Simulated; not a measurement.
# Se10Hg2, a composed functional: a self-consistent calculation at fixed positions

Program: an electronic-structure code (development build), plane waves with its own PAW datasets. The cell is a known structure type with other elements put in, then strained and with its atoms displaced. It was generated, and needn't be a real material.

## Input

Lengths are in Å, energies in eV and positions fractional. Keys for the starting density, mixing and convergence are left out.

```yaml
crystal:
  lattice:
    - [7.407132, -0.04587, 0.024372]
    - [-0.04587, 7.838821, -0.085746]
    - [0.017565, -0.061797, 5.554784]
  atoms:
    - { symbol: Se, position: [0.001699, 0.998724, 0.004377] }
    - { symbol: Se, position: [0.502836, 0.004019, 0.005153] }
    - { symbol: Se, position: [0.997401, 0.499916, 0.000394] }
    - { symbol: Se, position: [0.496372, 0.501658, 0.997725] }
    - { symbol: Hg, position: [0.337861, 0.667585, 0.34998] }
    - { symbol: Hg, position: [0.670198, 0.336822, 0.648365] }
    - { symbol: Se, position: [0.82247, 0.180267, 0.243188] }
    - { symbol: Se, position: [0.812508, 0.641625, 0.245022] }
    - { symbol: Se, position: [0.362387, 0.17886, 0.252402] }
    - { symbol: Se, position: [0.179802, 0.816116, 0.745086] }
    - { symbol: Se, position: [0.639005, 0.818363, 0.758319] }
    - { symbol: Se, position: [0.177689, 0.362383, 0.749128] }
kpoints:
  mp_grid: { grid: [3, 3, 3], shift: [0.0, 0.0, 0.5] }
magnetization:
  spin_polarized: false
scf:
  occupations: { method: methfessel_paxton, width: 0.0618 }
  lower_state_search: "off"
hamiltonian:
  pseudopotentials: { kind: paw }
  xc: { exchange: { rpbe: 0.66, b88: 0.34 }, correlation: pbe }
basis:
  ecutwfc: 420
```

## Result

- Free energy: -82436.3700 eV per cell, -6869.6975 eV per atom (its zero depends on the PAW datasets)
- Energy extrapolated to zero smearing: -82436.3701 eV per cell
- Valence electrons: 200
- k-points at the start of the run: 14
- Spin: not polarised

Electrons near each atom are the smooth valence density's integral over a sphere (radii in Å: Se 1.40, Hg 1.40). The spheres may overlap, only waves up to 11 Å⁻¹ are summed, and the values aren't ionic charges.

| Atom | Electrons |
|---|---|
| Se 1 | 14.92 |
| Se 2 | 15.25 |
| Se 3 | 15.25 |
| Se 4 | 14.83 |
| Hg 5 | 18.49 |
| Hg 6 | 18.49 |
| Se 7 | 14.87 |
| Se 8 | 14.91 |
| Se 9 | 14.94 |
| Se 10 | 14.85 |
| Se 11 | 14.89 |
| Se 12 | 14.92 |

Long-wave Fourier components of the smooth valence density, as its integral over the cell times exp(-iG·r), in electrons:

| h k l | d, Å | Re | Im |
|---|---|---|---|
| 0 1 0 | 7.837 | -12.7 | 0.65 |
| 1 0 0 | 7.407 | -12.4 | 0.83 |
| 0 0 1 | 5.554 | 36.8 | -0.76 |
| 1 -1 0 | 5.415 | -10.7 | 0.76 |
| 1 1 0 | 5.351 | 8.14 | -1.32 |
| 0 1 -1 | 4.579 | 15.1 | 2.13 |
| 0 1 1 | 4.485 | 3.99 | -1.75 |
| 1 0 1 | 4.457 | 14.8 | 2.76 |
| 1 0 -1 | 4.430 | 3.72 | 0.52 |
| 0 2 0 | 3.918 | -1.60 | -0.79 |
| 1 -1 1 | 3.916 | 3.96 | 0.00 |
| 1 1 -1 | 3.874 | -17.5 | 0.67 |
| 1 -1 -1 | 3.839 | 13.8 | 1.95 |
| 1 1 1 | 3.833 | -18.5 | 0.87 |

This state isn't known to be the ground state.
